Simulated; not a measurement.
# Bi2Cd2Br2Se4, r2SCAN: a self-consistent calculation at fixed positions

Program: an electronic-structure code (development build), plane waves with its own PAW datasets. The cell is a known structure type with other elements put in, then strained and with its atoms displaced. It was generated, and needn't be a real material.

## Input

Lengths are in Å, energies in eV and positions fractional. Keys for the starting density, mixing and convergence are left out.

```yaml
crystal:
  lattice:
    - [-0.038265, 4.028905, -0.084161]
    - [6.5186, -2.076338, 0.033691]
    - [0.191663, 0.199305, -9.904486]
  atoms:
    - { symbol: Bi, position: [0.311088, 0.550682, 0.296421] }
    - { symbol: Bi, position: [0.702041, 0.431941, 0.727089] }
    - { symbol: Cd, position: [0.945888, 0.983983, 0.523434] }
    - { symbol: Cd, position: [0.018023, 0.97715, 0.987443] }
    - { symbol: Br, position: [0.637391, 0.243314, 0.07832] }
    - { symbol: Br, position: [0.39487, 0.737565, 0.912143] }
    - { symbol: Se, position: [0.914702, 0.82507, 0.262308] }
    - { symbol: Se, position: [0.11739, 0.204785, 0.724401] }
    - { symbol: Se, position: [0.309701, 0.704822, 0.569015] }
    - { symbol: Se, position: [0.583367, 0.262112, 0.453674] }
kpoints:
  mp_grid: { grid: [5, 3, 2], shift: [0.0, 0.0, 0.5] }
magnetization:
  spin_polarized: false
scf:
  occupations: { method: methfessel_paxton, width: 0.255 }
  lower_state_search: "off"
hamiltonian:
  pseudopotentials: { kind: paw }
  xc: r2scan
basis:
  ecutwfc: 500
```

## Result

- Free energy: -68861.0463 eV per cell, -6886.1046 eV per atom (its zero depends on the PAW datasets)
- Energy extrapolated to zero smearing: -68861.0466 eV per cell
- Valence electrons: 148
- k-points at the start of the run: 15
- Spin: not polarised

Electrons near each atom are the smooth valence density's integral over a sphere (radii in Å: Bi 1.40, Cd 1.40, Br 1.40, Se 1.40). The spheres may overlap, only waves up to 11 Å⁻¹ are summed, and the values aren't ionic charges.

| Atom | Electrons |
|---|---|
| Bi 1 | 12.67 |
| Bi 2 | 12.85 |
| Cd 3 | 18.75 |
| Cd 4 | 18.58 |
| Br 5 | 6.10 |
| Br 6 | 6.14 |
| Se 7 | 15.11 |
| Se 8 | 15.40 |
| Se 9 | 15.06 |
| Se 10 | 15.03 |

Long-wave Fourier components of the smooth valence density, as its integral over the cell times exp(-iG·r), in electrons:

| h k l | d, Å | Re | Im |
|---|---|---|---|
| 0 0 1 | 9.898 | -27.0 | 6.92 |
| 0 1 0 | 6.497 | 17.6 | 1.51 |
| 0 1 1 | 5.485 | 26.8 | 2.39 |
| 0 1 -1 | 5.379 | -10.5 | 2.74 |
| 0 0 2 | 4.949 | 11.5 | -4.08 |
| 0 1 2 | 3.978 | 35.1 | -0.95 |
| 0 1 -2 | 3.897 | 33.4 | 5.41 |
| 1 -1 0 | 3.867 | 29.7 | -3.06 |
| 1 0 0 | 3.824 | 22.0 | -3.09 |
| 1 -1 1 | 3.643 | 2.83 | -5.43 |
| 1 0 1 | 3.623 | 15.1 | 3.49 |
| 1 -1 -1 | 3.562 | 10.9 | -4.10 |
| 1 0 -1 | 3.514 | 3.52 | -2.59 |
| 0 0 3 | 3.299 | 8.67 | 10.4 |

This state isn't known to be the ground state.
